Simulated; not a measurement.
# K2O2Pb, a composed functional: a self-consistent calculation at fixed positions

Program: an electronic-structure code (development build), plane waves with its own PAW datasets. The cell is a known structure type with other elements put in, at an estimated volume. It was generated, and needn't be a real material.

## Input

Lengths are in Å, energies in eV and positions fractional. Keys for the starting density, mixing and convergence are left out.

```yaml
crystal:
  lattice:
    - [0.0, 3.864202, 0.0]
    - [3.864202, 0.0, 0.0]
    - [1.932101, 1.932101, -7.525025]
  atoms:
    - { symbol: K, position: [0.325, 0.325, 0.35] }
    - { symbol: K, position: [0.675, 0.675, 0.65] }
    - { symbol: O, position: [0.147, 0.147, 0.706] }
    - { symbol: O, position: [0.853, 0.853, 0.294] }
    - { symbol: Pb, position: [0.0, 0.0, 0.0] }
kpoints:
  mp_grid: { grid: [3, 3, 2], shift: [0, 0, 0] }
magnetization:
  spin_polarized: false
scf:
  occupations: { method: cold, width: 0.1671 }
hamiltonian:
  pseudopotentials: { kind: paw }
  xc:
    exchange: pbe
    correlation: pbe
    exx: [{ coeff: 0.165, omega: 0.954 }, { coeff: 0.099 }]
basis:
  ecutwfc: 420
```

## Result

The hybrid ran on the mesh above. Its free energy and density were then corrected to a 5×5×3 mesh, by adding the change that a PBE run showed between the two meshes.

- Free energy: -16117.9033 eV per cell, -3223.5807 eV per atom (its zero depends on the PAW datasets)
- Valence electrons: 44
- k-points at the start of the run: 8
- Spin: not polarised

Electrons near each atom are the smooth valence density's integral over a sphere (radii in Å: K 1.40, O 0.95, Pb 1.40). The spheres may overlap, only waves up to 11 Å⁻¹ are summed, and the values aren't ionic charges.

| Atom | Electrons |
|---|---|
| K 1 | 7.89 |
| K 2 | 7.89 |
| O 3 | 5.54 |
| O 4 | 5.54 |
| Pb 5 | 11.93 |

Long-wave Fourier components of the smooth valence density, as its integral over the cell times exp(-iG·r), in electrons:

| h k l | d, Å | Re | Im |
|---|---|---|---|
| 0 0 1 | 7.525 | -0.30 | 0.00 |
| 0 0 2 | 3.763 | -3.68 | 0.00 |
| 0 1 0 | 3.743 | 9.80 | 0.00 |
| 0 1 1 | 3.743 | 9.80 | 0.00 |
| 1 0 0 | 3.743 | 9.80 | 0.00 |
| 1 0 1 | 3.743 | 9.80 | 0.00 |
| 0 1 2 | 3.061 | 9.19 | 0.00 |
| 0 1 -1 | 3.061 | 9.19 | 0.00 |
| 1 0 2 | 3.061 | 9.19 | 0.00 |
| 1 0 -1 | 3.061 | 9.19 | 0.00 |
| 1 1 1 | 2.732 | 24.5 | 0.00 |
| 1 -1 0 | 2.732 | 24.4 | 0.00 |
| 1 1 0 | 2.568 | -1.00 | 0.00 |
| 1 1 2 | 2.568 | -1.00 | 0.00 |

This state isn't known to be the ground state.
